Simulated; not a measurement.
# AsK3, r2SCAN0: a self-consistent calculation at fixed positions

Program: an electronic-structure code (development build), plane waves with its own PAW datasets. The cell is a known structure type with other elements put in, then strained and with its atoms displaced. It was generated, and needn't be a real material.

## Input

Lengths are in Å, energies in eV and positions fractional. Keys for the starting density, mixing and convergence are left out.

```yaml
crystal:
  lattice:
    - [0.060537, 4.124158, 3.910996]
    - [4.221452, -0.044879, 4.016412]
    - [4.115099, 4.12322, 0.061475]
  atoms:
    - { symbol: As, position: [0.097703, 0.998632, 0.933159] }
    - { symbol: K, position: [0.470255, 0.474364, 0.526529] }
    - { symbol: K, position: [0.194016, 0.246695, 0.271309] }
    - { symbol: K, position: [0.717835, 0.785946, 0.770316] }
kpoints:
  mp_grid: { grid: [2, 2, 2], shift: [0, 0, 0] }
magnetization:
  spin_polarized: false
scf:
  occupations: { method: fermi_dirac }
hamiltonian:
  pseudopotentials: { kind: paw }
  xc: r2scan0
basis:
  ecutwfc: 500
```

## Result

The hybrid ran on the mesh above. Its free energy and density were then corrected to a 4×4×4 mesh, by adding the change that an r2SCAN run showed between the two meshes.

- Free energy: -9492.1340 eV per cell, -2373.0335 eV per atom (its zero depends on the PAW datasets)
- Valence electrons: 42
- k-points at the start of the run: 8
- Spin: not polarised

Electrons near each atom are the smooth valence density's integral over a sphere (radii in Å: As 1.40, K 1.40). The spheres may overlap, only waves up to 11 Å⁻¹ are summed, and the values aren't ionic charges.

| Atom | Electrons |
|---|---|
| As 1 | 13.96 |
| K 2 | 7.83 |
| K 3 | 7.87 |
| K 4 | 7.89 |

Long-wave Fourier components of the smooth valence density, as the integral over the cell of the density times exp(-iG·r), in electrons:

| h k l | d, Å | Re | Im |
|---|---|---|---|
| 0 1 0 | 4.798 | 8.01 | -1.14 |
| 1 1 1 | 4.729 | 3.52 | -3.70 |
| 0 0 1 | 4.632 | 5.13 | 6.35 |
| 1 0 0 | 4.631 | 4.93 | -8.37 |
| 1 0 1 | 4.146 | 5.77 | -4.04 |
| 0 1 1 | 4.135 | 5.16 | 7.88 |
| 1 1 0 | 3.930 | 3.61 | -6.72 |
| 1 -1 0 | 2.943 | 22.1 | -2.00 |
| 1 1 2 | 2.912 | 24.0 | 1.51 |
| 1 2 1 | 2.909 | 23.5 | -0.66 |
| 0 1 -1 | 2.867 | 23.0 | -2.08 |
| 2 1 1 | 2.837 | 19.8 | -2.27 |
| 1 0 -1 | 2.792 | 17.8 | -2.81 |
| 0 2 1 | 2.522 | 1.78 | 3.69 |

This state isn't known to be the ground state.
